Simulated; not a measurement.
# Au16Sn16, LDA: a self-consistent calculation at fixed positions

Program: an electronic-structure code (development build), plane waves with its own PAW datasets. The cell is disordered. It was generated, and needn't be a real material.

## Input

Lengths are in Å, energies in eV and positions fractional. Keys for the starting density, mixing and convergence are left out.

```yaml
crystal:
  lattice:
    - [9.747312, -0.506509, 0.866259]
    - [-1.276821, 8.923751, 1.348023]
    - [-0.101689, -0.977712, 8.775986]
  atoms:
    - { symbol: Au, position: [0.143138, 0.115857, 0.421673] }
    - { symbol: Au, position: [0.589124, 0.237568, 0.891001] }
    - { symbol: Au, position: [0.737184, 0.758885, 0.659871] }
    - { symbol: Au, position: [0.891072, 0.845334, 0.36901] }
    - { symbol: Au, position: [0.750959, 0.63435, 0.068669] }
    - { symbol: Au, position: [0.459233, 0.699939, 0.585331] }
    - { symbol: Au, position: [0.801732, 0.49387, 0.787332] }
    - { symbol: Au, position: [0.294184, 0.089798, 0.026898] }
    - { symbol: Au, position: [0.448472, 0.227312, 0.269233] }
    - { symbol: Au, position: [0.20476, 0.339995, 0.173357] }
    - { symbol: Au, position: [0.59556, 0.092094, 0.556335] }
    - { symbol: Au, position: [0.091143, 0.746745, 0.558281] }
    - { symbol: Au, position: [0.989456, 0.086014, 0.148972] }
    - { symbol: Au, position: [0.020798, 0.361322, 0.532405] }
    - { symbol: Au, position: [0.652794, 0.022321, 0.105972] }
    - { symbol: Au, position: [0.25916, 0.560747, 0.39517] }
    - { symbol: Sn, position: [0.135773, 0.085891, 0.759314] }
    - { symbol: Sn, position: [0.981543, 0.509526, 0.173309] }
    - { symbol: Sn, position: [0.435432, 0.768322, 0.17422] }
    - { symbol: Sn, position: [0.352317, 0.933762, 0.428913] }
    - { symbol: Sn, position: [0.860734, 0.915853, 0.907927] }
    - { symbol: Sn, position: [0.812362, 0.53086, 0.45918] }
    - { symbol: Sn, position: [0.332952, 0.704921, 0.886399] }
    - { symbol: Sn, position: [0.472009, 0.479767, 0.023664] }
    - { symbol: Sn, position: [0.887199, 0.233646, 0.897986] }
    - { symbol: Sn, position: [0.777229, 0.249488, 0.298522] }
    - { symbol: Sn, position: [0.037423, 0.694853, 0.888518] }
    - { symbol: Sn, position: [0.144266, 0.812246, 0.18422] }
    - { symbol: Sn, position: [0.552722, 0.54168, 0.329105] }
    - { symbol: Sn, position: [0.514476, 0.378565, 0.620305] }
    - { symbol: Sn, position: [0.878058, 0.061811, 0.604305] }
    - { symbol: Sn, position: [0.155791, 0.428849, 0.809127] }
kpoints:
  mp_grid: { grid: [2, 2, 2], shift: [0.0, 0.0, 0.0] }
magnetization:
  spin_polarized: false
scf:
  occupations: { method: cold, width: 0.0107 }
  lower_state_search: "off"
hamiltonian:
  pseudopotentials: { kind: paw }
  xc: lda
basis:
  ecutwfc: 420
```

## Result

- Free energy: -299904.9355 eV per cell, -9372.0292 eV per atom (its zero depends on the PAW datasets)
- Energy extrapolated to zero smearing: -299904.9355 eV per cell
- Valence electrons: 528
- k-points at the start of the run: 8
- Spin: not polarised

Electrons near each atom are the smooth valence density's integral over a sphere (radii in Å: Au 1.40, Sn 1.40). The spheres may overlap, only waves up to 11 Å⁻¹ are summed, and the values aren't ionic charges.

| Atom | Electrons |
|---|---|
| Au 1 | 17.76 |
| Au 2 | 17.74 |
| Au 3 | 17.78 |
| Au 4 | 17.76 |
| Au 5 | 17.81 |
| Au 6 | 17.79 |
| Au 7 | 17.81 |
| Au 8 | 17.71 |
| Au 9 | 17.72 |
| Au 10 | 17.78 |
| Au 11 | 17.72 |
| Au 12 | 17.72 |
| Au 13 | 17.79 |
| Au 14 | 17.79 |
| Au 15 | 17.74 |
| Au 16 | 17.79 |
| Sn 17 | 12.16 |
| Sn 18 | 12.27 |
| Sn 19 | 12.34 |
| Sn 20 | 12.21 |
| Sn 21 | 12.33 |
| Sn 22 | 12.30 |
| Sn 23 | 12.27 |
| Sn 24 | 12.23 |
| Sn 25 | 12.29 |
| Sn 26 | 12.17 |
| Sn 27 | 12.35 |
| Sn 28 | 12.24 |
| Sn 29 | 12.35 |
| Sn 30 | 12.12 |
| Sn 31 | 12.28 |
| Sn 32 | 12.20 |

Long-wave Fourier components of the smooth valence density, as its integral over the cell times exp(-iG·r), in electrons:

| h k l | d, Å | Re | Im |
|---|---|---|---|
| 1 0 0 | 9.604 | 24.6 | 7.29 |
| 0 1 0 | 8.957 | -7.94 | -6.12 |
| 0 0 1 | 8.787 | -13.0 | -28.8 |
| 1 -1 0 | 7.236 | 15.4 | -6.10 |
| 1 0 1 | 6.798 | -40.6 | 16.5 |
| 0 1 1 | 6.455 | -7.82 | -33.9 |
| 1 0 -1 | 6.209 | 29.1 | -3.69 |
| 0 1 -1 | 6.105 | 17.8 | -5.25 |
| 1 1 0 | 6.029 | 8.50 | 5.74 |
| 1 -1 1 | 5.651 | 8.40 | -23.9 |
| 1 -1 -1 | 5.523 | 5.43 | 0.23 |
| 1 1 1 | 5.206 | -2.16 | 11.6 |
| 2 0 0 | 4.802 | 7.31 | -0.75 |
| 1 1 -1 | 4.766 | -8.65 | 1.58 |

This state isn't known to be the ground state.
